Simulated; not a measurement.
# Au4N3Sr8, PBE: a self-consistent calculation at fixed positions

Program: an electronic-structure code (development build), plane waves with its own PAW datasets. The cell is a crystal's, with a point defect. It was generated, and needn't be a real material.

## Input

Lengths are in Å, energies in eV and positions fractional. Keys for the starting density, mixing and convergence are left out.

```yaml
crystal:
  lattice:
    - [7.715686, 0.065937, -0.005544]
    - [1.846261, -9.528221, 0.130495]
    - [0.003835, 0.072779, -5.354165]
  atoms:
    - { symbol: Au, position: [0.021297, 0.919667, 0.755364] }
    - { symbol: Au, position: [0.518537, 0.919418, 0.747135] }
    - { symbol: Au, position: [0.48242, 0.081303, 0.258317] }
    - { symbol: Au, position: [0.983187, 0.080334, 0.24294] }
    - { symbol: "N", position: [0.397071, 0.401928, 0.747803] }
    - { symbol: "N", position: [0.902804, 0.402729, 0.748038] }
    - { symbol: "N", position: [0.109124, 0.604458, 0.250597] }
    - { symbol: Sr, position: [0.115607, 0.566215, 0.756494] }
    - { symbol: Sr, position: [0.605843, 0.571808, 0.751785] }
    - { symbol: Sr, position: [0.396765, 0.431808, 0.251079] }
    - { symbol: Sr, position: [0.896074, 0.424403, 0.253004] }
    - { symbol: Sr, position: [0.201846, 0.195888, 0.754582] }
    - { symbol: Sr, position: [0.700972, 0.20075, 0.755109] }
    - { symbol: Sr, position: [0.296467, 0.805719, 0.240441] }
    - { symbol: Sr, position: [0.80464, 0.800476, 0.25152] }
kpoints:
  mp_grid: { grid: [3, 2, 4], shift: [0.5, 0.5, 0.5] }
magnetization:
  spin_polarized: true
scf:
  occupations: { method: fermi_dirac, width: 0.017 }
hamiltonian:
  pseudopotentials: { kind: paw }
  xc: pbe
total_charge: -1
basis:
  ecutwfc: 420
```

## Result

- Free energy: -82101.8796 eV per cell, -5473.4586 eV per atom (its zero depends on the PAW datasets)
- Energy extrapolated to zero smearing: -82101.8735 eV per cell
- Valence electrons: 172
- k-points at the start of the run: 12
- Spin: collinear
- Total spin moment of the cell: about 0.6 μB

Electrons near each atom are the smooth valence density's integral over a sphere (radii in Å: Au 1.40, N 1.02, Sr 1.40). The spheres may overlap, only waves up to 11 Å⁻¹ are summed, and the values aren't ionic charges. The spin moments are the program's own, from other spheres that don't overlap.

| Atom | Electrons | Spin moment, μB |
|---|---|---|
| Au 1 | 17.79 | 0.01 |
| Au 2 | 17.78 | 0.02 |
| Au 3 | 17.79 | 0.02 |
| Au 4 | 17.80 | 0.01 |
| N 5 | 4.68 | 0.01 |
| N 6 | 4.67 | 0.01 |
| N 7 | 4.66 | 0.01 |
| Sr 8 | 8.23 | 0.00 |
| Sr 9 | 8.18 | 0.01 |
| Sr 10 | 8.16 | 0.01 |
| Sr 11 | 8.15 | 0.01 |
| Sr 12 | 8.05 | 0.01 |
| Sr 13 | 8.05 | 0.01 |
| Sr 14 | 8.06 | 0.01 |
| Sr 15 | 8.04 | 0.01 |

Long-wave Fourier components of the smooth valence density, as its integral over the cell times exp(-iG·r), in electrons:

| h k l | d, Å | Re | Im |
|---|---|---|---|
| 0 1 0 | 9.541 | 30.3 | -3.10 |
| 1 0 0 | 7.587 | 3.90 | -4.18 |
| 1 1 0 | 6.547 | -0.40 | 4.37 |
| 1 -1 0 | 5.473 | -4.71 | 0.06 |
| 0 0 1 | 5.353 | 0.99 | 4.79 |
| 0 2 0 | 4.771 | 33.1 | 4.55 |
| 0 1 -1 | 4.724 | 8.12 | 4.44 |
| 0 1 1 | 4.615 | -7.50 | -3.62 |
| 1 2 0 | 4.417 | -2.04 | -4.55 |
| 1 0 1 | 4.387 | -0.08 | -4.48 |
| 1 0 -1 | 4.360 | 4.37 | 3.42 |
| 1 1 -1 | 4.171 | -2.05 | -1.07 |
| 1 1 1 | 4.117 | 6.69 | 0.46 |
| 1 -1 1 | 3.866 | 0.64 | 4.50 |

This state isn't known to be the ground state.
